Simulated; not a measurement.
# Se4Nb2Na2, PBE: a self-consistent calculation at fixed positions

Program: an electronic-structure code (development build), plane waves with its own PAW datasets. The cell is a slab in vacuum. It was generated, and needn't be a real material.

## Input

Lengths are in Å, energies in eV and positions fractional. Keys for the starting density, mixing and convergence are left out.

```yaml
crystal:
  lattice:
    - [3.481018, 0.0, 0.0]
    - [1.694497, -2.917136, 0.0]
    - [0.0, 0.0, 22.785401]
  atoms:
    - { symbol: Se, position: [0.363393, 0.244812, 0.141894] }
    - { symbol: Se, position: [0.666179, 0.644816, 0.478276] }
    - { symbol: Se, position: [0.309887, 0.3186, 0.298579] }
    - { symbol: Se, position: [0.619901, 0.613778, 0.625858] }
    - { symbol: Nb, position: [0.996065, 0.963856, 0.219424] }
    - { symbol: Nb, position: [0.010606, 0.928489, 0.552205] }
    - { symbol: Na, position: [0.944848, 0.021008, 0.043016] }
    - { symbol: Na, position: [0.938362, 0.012, 0.384229] }
kpoints:
  mp_grid: { grid: [6, 6, 1], shift: [0.5, 0.5, 0.0] }
magnetization:
  spin_polarized: false
scf:
  occupations: { method: fermi_dirac }
  lower_state_search: "off"
hamiltonian:
  pseudopotentials: { kind: paw }
  xc: pbe
basis:
  ecutwfc: 420
```

## Result

- Free energy: -33960.2091 eV per cell, -4245.0261 eV per atom (its zero depends on the PAW datasets)
- Energy extrapolated to zero smearing: -33960.1532 eV per cell
- Valence electrons: 108
- k-points at the start of the run: 18
- Spin: not polarised

Electrons near each atom are the smooth valence density's integral over a sphere (radii in Å: Se 1.40, Nb 1.40, Na 1.40). The spheres may overlap, only waves up to 11 Å⁻¹ are summed, and the values aren't ionic charges.

| Atom | Electrons |
|---|---|
| Se 1 | 15.16 |
| Se 2 | 15.26 |
| Se 3 | 15.19 |
| Se 4 | 15.13 |
| Nb 5 | 11.31 |
| Nb 6 | 11.46 |
| Na 7 | 8.26 |
| Na 8 | 8.40 |

Long-wave Fourier components of the smooth valence density, as the integral over the cell of the density times exp(-iG·r), in electrons:

| h k l | d, Å | Re | Im |
|---|---|---|---|
| 0 0 1 | 22.785 | -29.5 | -35.1 |
| 0 0 2 | 11.393 | 5.52 | -25.6 |
| 0 0 3 | 7.595 | -6.64 | 13.2 |
| 0 0 4 | 5.696 | -3.85 | -7.89 |
| 0 0 5 | 4.557 | -1.21 | -5.51 |
| 0 0 6 | 3.798 | 9.91 | 14.1 |
| 0 0 7 | 3.255 | -0.82 | -15.9 |
| 1 0 0 | 3.010 | 1.35 | 3.00 |
| 1 0 1 | 2.984 | -13.4 | -21.7 |
| 1 0 -1 | 2.984 | 21.5 | -10.2 |
| 1 1 0 | 2.969 | 6.57 | 1.41 |
| 1 1 1 | 2.944 | 18.5 | 21.9 |
| 1 1 -1 | 2.944 | -24.4 | 12.4 |
| 0 1 0 | 2.917 | 6.56 | -1.99 |

This state isn't known to be the ground state.
